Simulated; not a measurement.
# Mg7Tl7, a composed functional: a self-consistent calculation at fixed positions

Program: an electronic-structure code (development build), plane waves with its own PAW datasets. The cell is a slab in vacuum. It was generated, and needn't be a real material.

## Input

Lengths are in Å, energies in eV and positions fractional. Keys for the starting density, mixing and convergence are left out.

```yaml
crystal:
  lattice:
    - [3.694331, 0.0, 0.0]
    - [-0.015797, -3.714514, 0.0]
    - [0.0, 0.0, 41.37557618]
  atoms:
    - { symbol: Mg, position: [0.021876, 0.995707, 0.24789473] }
    - { symbol: Mg, position: [0.980659, 0.978466, 0.3378186] }
    - { symbol: Mg, position: [0.95858, 0.967719, 0.42995916] }
    - { symbol: Mg, position: [0.967169, 0.002878, 0.51751814] }
    - { symbol: Mg, position: [0.986411, 0.983566, 0.6083552] }
    - { symbol: Mg, position: [0.008122, 0.003125, 0.70169138] }
    - { symbol: Mg, position: [0.000465, 0.021215, 0.7945648] }
    - { symbol: Tl, position: [0.494786, 0.484146, 0.20543521] }
    - { symbol: Tl, position: [0.532618, 0.489486, 0.29474315] }
    - { symbol: Tl, position: [0.513073, 0.491669, 0.38865821] }
    - { symbol: Tl, position: [0.530467, 0.517017, 0.47330717] }
    - { symbol: Tl, position: [0.496784, 0.533911, 0.56689203] }
    - { symbol: Tl, position: [0.492322, 0.530938, 0.65646595] }
    - { symbol: Tl, position: [0.426391, 0.471646, 0.74713338] }
kpoints:
  mp_grid: { grid: [5, 5, 1], shift: [0.5, 0.5, 0.0] }
magnetization:
  spin_polarized: false
scf:
  occupations: { method: fermi_dirac }
  lower_state_search: "off"
hamiltonian:
  pseudopotentials: { kind: paw }
  xc: { exchange: { b88: 0.62, rpbe: 0.38 }, correlation: lda }
efield:
  axis: 3
  dipole_correction: true
basis:
  ecutwfc: 420
```

## Result

- Free energy: -94574.9199 eV per cell, -6755.3514 eV per atom (its zero depends on the PAW datasets)
- Energy extrapolated to zero smearing: -94574.7918 eV per cell
- Valence electrons: 161
- k-points at the start of the run: 13
- Spin: not polarised

Electrons near each atom are the smooth valence density's integral over a sphere (radii in Å: Mg 1.40, Tl 1.40). The spheres may overlap, only waves up to 11 Å⁻¹ are summed, and the values aren't ionic charges.

| Atom | Electrons |
|---|---|
| Mg 1 | 8.80 |
| Mg 2 | 8.76 |
| Mg 3 | 8.83 |
| Mg 4 | 8.75 |
| Mg 5 | 8.79 |
| Mg 6 | 8.79 |
| Mg 7 | 8.72 |
| Tl 8 | 11.28 |
| Tl 9 | 11.37 |
| Tl 10 | 11.37 |
| Tl 11 | 11.40 |
| Tl 12 | 11.37 |
| Tl 13 | 11.35 |
| Tl 14 | 11.36 |

Long-wave Fourier components of the smooth valence density, as its integral over the cell times exp(-iG·r), in electrons:

| h k l | d, Å | Re | Im |
|---|---|---|---|
| 0 0 1 | 41.376 | -73.9 | -2.62 |
| 0 0 2 | 20.688 | -29.4 | -1.00 |
| 0 0 3 | 13.792 | 7.10 | 0.47 |
| 0 0 4 | 10.344 | 20.4 | 3.71 |
| 0 0 5 | 8.275 | 9.25 | -1.87 |
| 0 0 6 | 6.896 | -10.0 | 0.30 |
| 0 0 7 | 5.911 | -8.47 | -3.22 |
| 0 0 8 | 5.172 | -5.05 | 1.50 |
| 0 0 9 | 4.597 | 7.66 | 2.15 |
| 0 0 10 | 4.138 | 11.3 | 1.49 |
| 0 0 11 | 3.761 | -6.50 | -6.39 |
| 0 1 0 | 3.715 | -5.13 | 3.30 |
| 0 1 1 | 3.700 | 2.88 | 1.44 |
| 0 1 -1 | 3.700 | 2.22 | -13.1 |

This state isn't known to be the ground state.
